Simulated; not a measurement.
# F6Cs2MnK, r2SCAN +U: a self-consistent calculation at fixed positions

Program: an electronic-structure code (development build), plane waves with its own PAW datasets. The cell matches entry 1522260 of the Crystallography Open Database, at 1.036 times its volume per atom.

## Input

Lengths are in Å, energies in eV and positions fractional. Keys for the starting density, mixing and convergence are left out.

```yaml
crystal:
  lattice:
    - [-3.09919825, 3.09919825, 4.54356832]
    - [3.09919825, -3.09919825, 4.54356832]
    - [3.09919825, 3.09919825, -4.54356832]
  atoms:
    - { symbol: F, position: [0.218, 0.218, 0.0] }
    - { symbol: F, position: [0.782, 0.782, 0.0] }
    - { symbol: F, position: [0.21, 0.21, 0.42] }
    - { symbol: F, position: [0.21, 0.79, 0.0] }
    - { symbol: F, position: [0.79, 0.79, 0.58] }
    - { symbol: F, position: [0.79, 0.21, 0.0] }
    - { symbol: Cs, position: [0.25, 0.75, 0.5] }
    - { symbol: Cs, position: [0.75, 0.25, 0.5] }
    - { symbol: Mn, position: [0.0, 0.0, 0.0] }
    - { symbol: K, position: [0.5, 0.5, 0.0] }
kpoints:
  mp_grid: { grid: [4, 4, 4], shift: [0.0, 0.0, 0.0] }
magnetization:
  spin_polarized: true
scf:
  occupations: { method: methfessel_paxton, width: 0.2391 }
hamiltonian:
  pseudopotentials: { kind: paw }
  xc: r2scan
  hubbard:
    projectors: all-electron-ortho-atomic
    sites: [{ species: Mn, l: d, u_eff: 2.69 }]
basis:
  ecutwfc: 500
```

## Result

- Free energy: -21688.6499 eV per cell, -2168.8650 eV per atom (its zero depends on the PAW datasets)
- Energy extrapolated to zero smearing: -21688.6499 eV per cell
- Valence electrons: 84
- k-points at the start of the run: 36 (the crystal's symmetry wasn't imposed)
- Spin: collinear
- Total spin moment of the cell: about 4.0 μB

Electrons near each atom are the smooth valence density's integral over a sphere (radii in Å: F 0.96, Cs 1.40, Mn 1.40, K 1.40). The spheres may overlap, only waves up to 11 Å⁻¹ are summed, and the values aren't ionic charges. The spin moments are the program's own, from other spheres that don't overlap.

| Atom | Electrons | Spin moment, μB |
|---|---|---|
| F 1 | 6.76 | 0.07 |
| F 2 | 6.76 | 0.07 |
| F 3 | 6.78 | 0.01 |
| F 4 | 6.78 | 0.01 |
| F 5 | 6.78 | 0.01 |
| F 6 | 6.78 | 0.01 |
| Cs 7 | 6.70 | 0.00 |
| Cs 8 | 6.70 | 0.00 |
| Mn 9 | 15.64 | 3.27 |
| K 10 | 7.91 | 0.00 |

Eigenvalues of the Hubbard occupation matrices (spin up; spin down):

- Mn 9 3d: 0.33 0.99 0.99 0.99 0.99; 0.07 0.07 0.08 0.15 0.21

Long-wave Fourier components of the smooth valence density, as its integral over the cell times exp(-iG·r), in electrons:

| h k l | d, Å | Re | Im |
|---|---|---|---|
| 0 1 0 | 5.121 | 14.7 | 0.00 |
| 0 1 -1 | 5.121 | 14.7 | 0.00 |
| 1 0 0 | 5.121 | 14.7 | 0.00 |
| 1 0 -1 | 5.121 | 14.7 | 0.00 |
| 1 1 -1 | 4.544 | 21.9 | 0.00 |
| 0 0 1 | 4.383 | 22.7 | 0.00 |
| 1 -1 0 | 4.383 | 22.7 | 0.00 |
| 0 2 -1 | 3.155 | 13.2 | 0.00 |
| 1 1 0 | 3.155 | 13.2 | 0.00 |
| 1 1 -2 | 3.155 | 13.2 | 0.00 |
| 2 0 -1 | 3.155 | 13.2 | 0.00 |
| 1 -1 1 | 3.099 | 13.5 | 0.00 |
| 1 -1 -1 | 3.099 | 13.5 | 0.00 |
| 1 2 -2 | 2.721 | 4.17 | 0.00 |

This state isn't known to be the ground state.
